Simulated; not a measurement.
# S4Nb2Na2, PBE: a self-consistent calculation at fixed positions

Program: an electronic-structure code (development build), plane waves with its own PAW datasets. The cell is strained, with displaced atoms. It was generated, and needn't be a real material.

## Input

Lengths are in Å, energies in eV and positions fractional. Keys for the starting density, mixing and convergence are left out.

```yaml
crystal:
  lattice:
    - [1.696305, 2.839034, 0.022762]
    - [-1.664666, 2.820768, -0.003597]
    - [0.113705, 0.04773, 14.171411]
  atoms:
    - { symbol: S, position: [0.333628, 0.35526, 0.147266] }
    - { symbol: S, position: [0.752347, 0.630805, 0.632903] }
    - { symbol: S, position: [0.322756, 0.33383, 0.342429] }
    - { symbol: S, position: [0.708521, 0.565645, 0.859285] }
    - { symbol: Nb, position: [0.990287, 0.002224, 0.248442] }
    - { symbol: Nb, position: [0.09311, 0.945589, 0.741469] }
    - { symbol: Na, position: [0.983914, 0.96764, 0.006886] }
    - { symbol: Na, position: [0.002047, 0.99013, 0.492219] }
kpoints:
  mp_grid: { grid: [6, 6, 2], shift: [0.5, 0.0, 0.0] }
magnetization:
  spin_polarized: false
scf:
  occupations: { method: fermi_dirac }
  lower_state_search: "off"
hamiltonian:
  pseudopotentials: { kind: paw }
  xc: pbe
basis:
  ecutwfc: 420
```

## Result

- Free energy: -15694.2408 eV per cell, -1961.7801 eV per atom (its zero depends on the PAW datasets)
- Energy extrapolated to zero smearing: -15694.2382 eV per cell
- Valence electrons: 68
- k-points at the start of the run: 36
- Spin: not polarised

Electrons near each atom are the smooth valence density's integral over a sphere (radii in Å: S 1.32, Nb 1.40, Na 1.40). The spheres may overlap, only waves up to 11 Å⁻¹ are summed, and the values aren't ionic charges.

| Atom | Electrons |
|---|---|
| S 1 | 5.72 |
| S 2 | 5.61 |
| S 3 | 5.82 |
| S 4 | 5.49 |
| Nb 5 | 11.97 |
| Nb 6 | 11.51 |
| Na 7 | 8.39 |
| Na 8 | 8.40 |

Long-wave Fourier components of the smooth valence density, as the integral over the cell of the density times exp(-iG·r), in electrons:

| h k l | d, Å | Re | Im |
|---|---|---|---|
| 0 0 1 | 14.170 | -0.46 | -1.51 |
| 0 0 2 | 7.085 | -11.2 | -1.64 |
| 0 0 3 | 4.723 | 1.16 | 0.38 |
| 0 0 4 | 3.542 | 18.0 | 0.85 |
| 1 0 0 | 2.904 | 22.2 | -2.16 |
| 0 1 0 | 2.876 | 18.8 | 2.46 |
| 1 0 1 | 2.854 | -4.02 | 0.40 |
| 1 0 -1 | 2.835 | 2.29 | 1.06 |
| 0 0 5 | 2.834 | -1.58 | -2.83 |
| 1 1 0 | 2.830 | 20.9 | 1.36 |
| 0 1 -1 | 2.824 | 6.46 | 1.95 |
| 0 1 1 | 2.813 | -8.20 | -1.50 |
| 1 1 1 | 2.779 | 8.64 | 0.94 |
| 1 1 -1 | 2.771 | -7.45 | 2.13 |

This state isn't known to be the ground state.
